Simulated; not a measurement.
# S8Tb4K2Ni2, r2SCAN: a self-consistent calculation at fixed positions

Program: an electronic-structure code (development build), plane waves with its own PAW datasets. The cell is a known structure type with other elements put in, then strained and with its atoms displaced. It was generated, and needn't be a real material.

## Input

Lengths are in Å, energies in eV and positions fractional. Keys for the starting density, mixing and convergence are left out.

```yaml
crystal:
  lattice:
    - [3.918236, 0.117836, 0.015341]
    - [1.759784, -6.282211, -0.024783]
    - [-0.053007, -0.06629, -14.10038]
  atoms:
    - { symbol: S, position: [0.349061, 0.147662, 0.75791] }
    - { symbol: S, position: [0.59555, 0.868025, 0.256908] }
    - { symbol: Tb, position: [0.339991, 0.283281, 0.921598] }
    - { symbol: Tb, position: [0.615714, 0.69652, 0.44269] }
    - { symbol: Tb, position: [0.625871, 0.769474, 0.065343] }
    - { symbol: Tb, position: [0.375585, 0.236822, 0.554085] }
    - { symbol: K, position: [0.166293, 0.731586, 0.753111] }
    - { symbol: K, position: [0.916882, 0.177642, 0.253814] }
    - { symbol: Ni, position: [0.789387, 0.33944, 0.759342] }
    - { symbol: Ni, position: [0.199044, 0.678962, 0.235331] }
    - { symbol: S, position: [0.323747, 0.435731, 0.396614] }
    - { symbol: S, position: [0.717103, 0.532894, 0.897139] }
    - { symbol: S, position: [0.758772, 0.559822, 0.60775] }
    - { symbol: S, position: [0.339607, 0.444242, 0.084881] }
    - { symbol: S, position: [0.937952, 0.023736, 0.985189] }
    - { symbol: S, position: [0.030994, 0.001303, 0.49517] }
kpoints:
  mp_grid: { grid: [5, 3, 2], shift: [0.5, 0.5, 0.5] }
magnetization:
  spin_polarized: false
scf:
  occupations: { method: fermi_dirac }
  lower_state_search: standard
hamiltonian:
  pseudopotentials: { kind: paw }
  xc: r2scan
total_charge: 2
basis:
  ecutwfc: 500
```

## Result

- Free energy: -61868.8509 eV per cell, -3866.8032 eV per atom (its zero depends on the PAW datasets)
- Energy extrapolated to zero smearing: -61868.6612 eV per cell
- Valence electrons: 176
- k-points at the start of the run: 15
- Spin: not polarised

Electrons near each atom are the smooth valence density's integral over a sphere (radii in Å: S 1.32, Tb 1.40, K 1.40, Ni 1.38). The spheres may overlap, only waves up to 11 Å⁻¹ are summed, and the values aren't ionic charges.

| Atom | Electrons |
|---|---|
| S 1 | 5.41 |
| S 2 | 5.41 |
| Tb 3 | 17.02 |
| Tb 4 | 16.88 |
| Tb 5 | 16.72 |
| Tb 6 | 16.79 |
| K 7 | 7.88 |
| K 8 | 7.90 |
| Ni 9 | 17.54 |
| Ni 10 | 17.33 |
| S 11 | 5.50 |
| S 12 | 5.50 |
| S 13 | 5.35 |
| S 14 | 5.30 |
| S 15 | 5.39 |
| S 16 | 5.44 |

Long-wave Fourier components of the smooth valence density, as its integral over the cell times exp(-iG·r), in electrons:

| h k l | d, Å | Re | Im |
|---|---|---|---|
| 0 0 1 | 14.100 | 1.65 | 2.09 |
| 0 0 2 | 7.050 | 4.15 | 4.50 |
| 0 1 0 | 6.332 | -21.7 | -0.96 |
| 0 1 1 | 5.797 | 43.4 | -5.70 |
| 0 1 -1 | 5.756 | -42.2 | 7.51 |
| 0 1 2 | 4.733 | 17.5 | -7.79 |
| 0 0 3 | 4.700 | -14.0 | 0.42 |
| 0 1 -2 | 4.689 | -2.30 | 4.96 |
| 1 0 0 | 3.805 | -21.8 | -3.64 |
| 0 1 3 | 3.791 | 28.1 | 8.89 |
| 0 1 -3 | 3.757 | -20.7 | -4.47 |
| 1 0 -1 | 3.682 | 10.5 | 0.31 |
| 1 1 0 | 3.675 | -4.82 | -3.21 |
| 1 0 1 | 3.664 | -5.22 | 0.79 |

This state isn't known to be the ground state.
